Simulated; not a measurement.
# C4B4Tb2Sn, PBE: a self-consistent calculation at fixed positions

Program: an electronic-structure code (development build), plane waves with its own PAW datasets. The cell is a crystal's, with a point defect. It was generated, and needn't be a real material.

## Input

Lengths are in Å, energies in eV and positions fractional. Keys for the starting density, mixing and convergence are left out.

```yaml
crystal:
  lattice:
    - [6.009389, -0.1434, 0.066408]
    - [-0.1434, 5.638198, -0.090395]
    - [0.044505, -0.06058, 3.823124]
  atoms:
    - { symbol: C, position: [0.152535, 0.671845, 0.516093] }
    - { symbol: C, position: [0.33478, 0.172151, 0.495593] }
    - { symbol: C, position: [0.840553, 0.347919, 0.509186] }
    - { symbol: C, position: [0.664848, 0.841401, 0.493901] }
    - { symbol: B, position: [0.358471, 0.866878, 0.48405] }
    - { symbol: B, position: [0.144412, 0.367682, 0.501793] }
    - { symbol: B, position: [0.634018, 0.150324, 0.493164] }
    - { symbol: B, position: [0.851947, 0.636279, 0.496538] }
    - { symbol: Tb, position: [0.997134, 0.983027, 0.990188] }
    - { symbol: Tb, position: [0.506995, 0.494624, 0.987836] }
    - { symbol: Sn, position: [0.961686, 0.522734, 0.994485] }
kpoints:
  mp_grid: { grid: [3, 3, 5], shift: [0.5, 0.0, 0.5] }
magnetization:
  spin_polarized: false
scf:
  occupations: { method: fermi_dirac }
  lower_state_search: "off"
hamiltonian:
  pseudopotentials: { kind: paw }
  xc: pbe
basis:
  ecutwfc: 420
```

## Result

- Free energy: -27524.8614 eV per cell, -2502.2601 eV per atom (its zero depends on the PAW datasets)
- Energy extrapolated to zero smearing: -27524.1244 eV per cell
- Valence electrons: 80
- k-points at the start of the run: 23
- Spin: not polarised

Electrons near each atom are the smooth valence density's integral over a sphere (radii in Å: C 1.06, B 1.15, Tb 1.40, Sn 1.40). The spheres may overlap, only waves up to 11 Å⁻¹ are summed, and the values aren't ionic charges.

| Atom | Electrons |
|---|---|
| C 1 | 4.04 |
| C 2 | 3.89 |
| C 3 | 4.14 |
| C 4 | 3.83 |
| B 5 | 3.06 |
| B 6 | 3.32 |
| B 7 | 3.07 |
| B 8 | 3.68 |
| Tb 9 | 17.05 |
| Tb 10 | 16.98 |
| Sn 11 | 13.15 |

Long-wave Fourier components of the smooth valence density, as its integral over the cell times exp(-iG·r), in electrons:

| h k l | d, Å | Re | Im |
|---|---|---|---|
| 1 0 0 | 6.003 | 11.7 | 3.91 |
| 0 1 0 | 5.631 | -11.9 | 2.82 |
| 1 -1 0 | 4.211 | 12.8 | -6.99 |
| 1 1 0 | 4.011 | 11.2 | 0.79 |
| 0 0 1 | 3.821 | 18.4 | 2.22 |
| 1 0 1 | 3.255 | 8.31 | 3.36 |
| 0 1 -1 | 3.208 | -8.24 | 3.07 |
| 1 0 -1 | 3.192 | 8.27 | 2.23 |
| 0 1 1 | 3.117 | -8.22 | 1.25 |
| 2 0 0 | 3.001 | 25.2 | 3.05 |
| 1 -1 1 | 2.885 | 19.8 | -3.33 |
| 0 2 0 | 2.816 | 24.2 | 1.44 |
| 1 1 -1 | 2.777 | 18.9 | -1.10 |
| 1 -1 -1 | 2.777 | 18.6 | -5.27 |

This state isn't known to be the ground state.
